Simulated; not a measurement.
# Ca2Na2C3O9, PBE: a self-consistent calculation at fixed positions

Program: an electronic-structure code (development build), plane waves with its own PAW datasets. The cell is strained, with displaced atoms. It was generated, and needn't be a real material.

## Input

Lengths are in Å, energies in eV and positions fractional. Keys for the starting density, mixing and convergence are left out.

```yaml
crystal:
  lattice:
    - [-4.915578, 0.005902, 0.001851]
    - [0.005251, -5.476027, 3.52638]
    - [-0.007911, 5.481862, 3.535435]
  atoms:
    - { symbol: Ca, position: [0.496737, 0.761955, 0.220368] }
    - { symbol: Ca, position: [0.500029, 0.213612, 0.775191] }
    - { symbol: Na, position: [0.994351, 0.937559, 0.927124] }
    - { symbol: Na, position: [0.514401, 0.623335, 0.606879] }
    - { symbol: C, position: [0.002682, 0.873625, 0.461176] }
    - { symbol: C, position: [0.005957, 0.441692, 0.869736] }
    - { symbol: O, position: [0.001862, 0.898985, 0.285365] }
    - { symbol: O, position: [0.008536, 0.274623, 0.89131] }
    - { symbol: O, position: [0.746502, 0.868889, 0.543894] }
    - { symbol: O, position: [0.218233, 0.532137, 0.872106] }
    - { symbol: O, position: [0.221603, 0.8639, 0.544563] }
    - { symbol: O, position: [0.77168, 0.56621, 0.864947] }
    - { symbol: C, position: [0.527282, 0.235609, 0.231248] }
    - { symbol: O, position: [0.512455, 0.046038, 0.052721] }
    - { symbol: O, position: [0.512513, 0.18561, 0.399797] }
    - { symbol: O, position: [0.528975, 0.428092, 0.230115] }
kpoints:
  mp_grid: { grid: [4, 3, 3], shift: [0.5, 0.0, 0.5] }
magnetization:
  spin_polarized: false
scf:
  occupations: { method: fermi_dirac }
  lower_state_search: "off"
hamiltonian:
  pseudopotentials: { kind: paw }
  xc: pbe
basis:
  ecutwfc: 420
```

## Result

- Free energy: -12474.6314 eV per cell, -779.6645 eV per atom (its zero depends on the PAW datasets)
- Energy extrapolated to zero smearing: -12474.6314 eV per cell
- Valence electrons: 104
- k-points at the start of the run: 18
- Spin: not polarised

Electrons near each atom are the smooth valence density's integral over a sphere (radii in Å: Ca 1.40, Na 1.40, C 1.06, O 0.95). The spheres may overlap, only waves up to 11 Å⁻¹ are summed, and the values aren't ionic charges.

| Atom | Electrons |
|---|---|
| Ca 1 | 8.61 |
| Ca 2 | 8.53 |
| Na 3 | 8.31 |
| Na 4 | 8.57 |
| C 5 | 6.25 |
| C 6 | 6.62 |
| O 7 | 6.06 |
| O 8 | 6.20 |
| O 9 | 5.91 |
| O 10 | 6.15 |
| O 11 | 6.10 |
| O 12 | 5.83 |
| C 13 | 6.11 |
| O 14 | 5.96 |
| O 15 | 6.00 |
| O 16 | 6.03 |

Long-wave Fourier components of the smooth valence density, as the integral over the cell of the density times exp(-iG·r), in electrons:

| h k l | d, Å | Re | Im |
|---|---|---|---|
| 0 0 1 | 5.940 | 4.61 | 5.74 |
| 0 1 0 | 5.931 | 6.82 | 7.28 |
| 0 1 -1 | 5.479 | -10.9 | -2.21 |
| 1 0 0 | 4.916 | -15.1 | 2.95 |
| 1 0 1 | 3.791 | 11.8 | 11.1 |
| 1 -1 0 | 3.786 | 9.32 | -8.28 |
| 1 1 0 | 3.784 | 8.54 | 8.27 |
| 1 0 -1 | 3.784 | 9.84 | -12.2 |
| 1 -1 1 | 3.663 | -10.3 | 2.29 |
| 1 1 -1 | 3.655 | -10.5 | 4.72 |
| 0 1 1 | 3.531 | -1.48 | -20.5 |
| 0 1 -2 | 3.247 | -0.24 | 10.5 |
| 0 2 -1 | 3.242 | 1.78 | -8.22 |
| 0 0 2 | 2.970 | -0.92 | 12.0 |

This state isn't known to be the ground state.
